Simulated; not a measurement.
# Li8I4Cl4, a composed functional: a self-consistent calculation at fixed positions

Program: an electronic-structure code (development build), plane waves with its own PAW datasets. The cell is a known structure type with other elements put in, then strained and with its atoms displaced. It was generated, and needn't be a real material.

## Input

Lengths are in Å, energies in eV and positions fractional. Keys for the starting density, mixing and convergence are left out.

```yaml
crystal:
  lattice:
    - [6.686142, -0.046224, 0.097475]
    - [-0.046147, 6.748129, 0.172521]
    - [0.128268, 0.226993, 8.903122]
  atoms:
    - { symbol: Li, position: [0.762719, 0.239274, 0.677338] }
    - { symbol: Li, position: [0.244019, 0.746442, 0.666983] }
    - { symbol: Li, position: [0.272496, 0.26239, 0.66676] }
    - { symbol: Li, position: [0.734872, 0.75243, 0.664259] }
    - { symbol: Li, position: [0.259683, 0.755662, 0.167338] }
    - { symbol: Li, position: [0.7324, 0.241424, 0.159554] }
    - { symbol: Li, position: [0.777584, 0.747073, 0.149604] }
    - { symbol: Li, position: [0.257166, 0.24854, 0.166116] }
    - { symbol: I, position: [0.975985, 0.990561, 0.507796] }
    - { symbol: I, position: [0.499346, 0.482294, 0.503787] }
    - { symbol: I, position: [0.515376, 0.51006, 0.007004] }
    - { symbol: I, position: [0.005756, 0.995618, 0.001301] }
    - { symbol: Cl, position: [0.009, 0.508234, 0.259791] }
    - { symbol: Cl, position: [0.497675, 0.003945, 0.251119] }
    - { symbol: Cl, position: [0.501771, 0.020674, 0.754355] }
    - { symbol: Cl, position: [0.009847, 0.479273, 0.756494] }
kpoints:
  mp_grid: { grid: [3, 3, 2], shift: [0.5, 0.5, 0.0] }
magnetization:
  spin_polarized: false
scf:
  occupations: { method: fermi_dirac }
  lower_state_search: "off"
hamiltonian:
  pseudopotentials: { kind: paw }
  xc: { exchange: rpw86, correlation: lda }
basis:
  ecutwfc: 420
```

## Result

- Free energy: -36654.0220 eV per cell, -2290.8764 eV per atom (its zero depends on the PAW datasets)
- Energy extrapolated to zero smearing: -36654.0220 eV per cell
- Valence electrons: 120
- k-points at the start of the run: 10
- Spin: not polarised

Electrons near each atom are the smooth valence density's integral over a sphere (radii in Å: Li 1.40, I 1.40, Cl 1.28). The spheres may overlap, only waves up to 11 Å⁻¹ are summed, and the values aren't ionic charges.

| Atom | Electrons |
|---|---|
| Li 1 | 2.71 |
| Li 2 | 2.51 |
| Li 3 | 2.77 |
| Li 4 | 2.57 |
| Li 5 | 2.63 |
| Li 6 | 2.63 |
| Li 7 | 2.68 |
| Li 8 | 2.57 |
| I 9 | 15.20 |
| I 10 | 15.20 |
| I 11 | 15.20 |
| I 12 | 15.20 |
| Cl 13 | 6.26 |
| Cl 14 | 6.27 |
| Cl 15 | 6.28 |
| Cl 16 | 6.27 |

Long-wave Fourier components of the smooth valence density, as its integral over the cell times exp(-iG·r), in electrons:

| h k l | d, Å | Re | Im |
|---|---|---|---|
| 0 0 1 | 8.892 | 0.44 | 0.61 |
| 0 1 0 | 6.741 | 0.24 | -0.86 |
| 1 0 0 | 6.684 | -0.50 | 2.34 |
| 0 1 1 | 5.510 | 2.14 | 2.61 |
| 1 0 1 | 5.420 | -0.33 | -0.11 |
| 1 0 -1 | 5.268 | 0.58 | -1.57 |
| 0 1 -1 | 5.244 | -1.41 | 1.24 |
| 1 -1 0 | 4.782 | 32.5 | -1.57 |
| 1 1 0 | 4.711 | 32.0 | 4.25 |
| 0 0 2 | 4.446 | 23.7 | -17.4 |
| 1 1 1 | 4.264 | 0.26 | -5.93 |
| 1 -1 -1 | 4.239 | 1.48 | -1.99 |
| 1 -1 1 | 4.185 | -1.41 | -1.12 |
| 1 1 -1 | 4.069 | 0.15 | -6.46 |

This state isn't known to be the ground state.
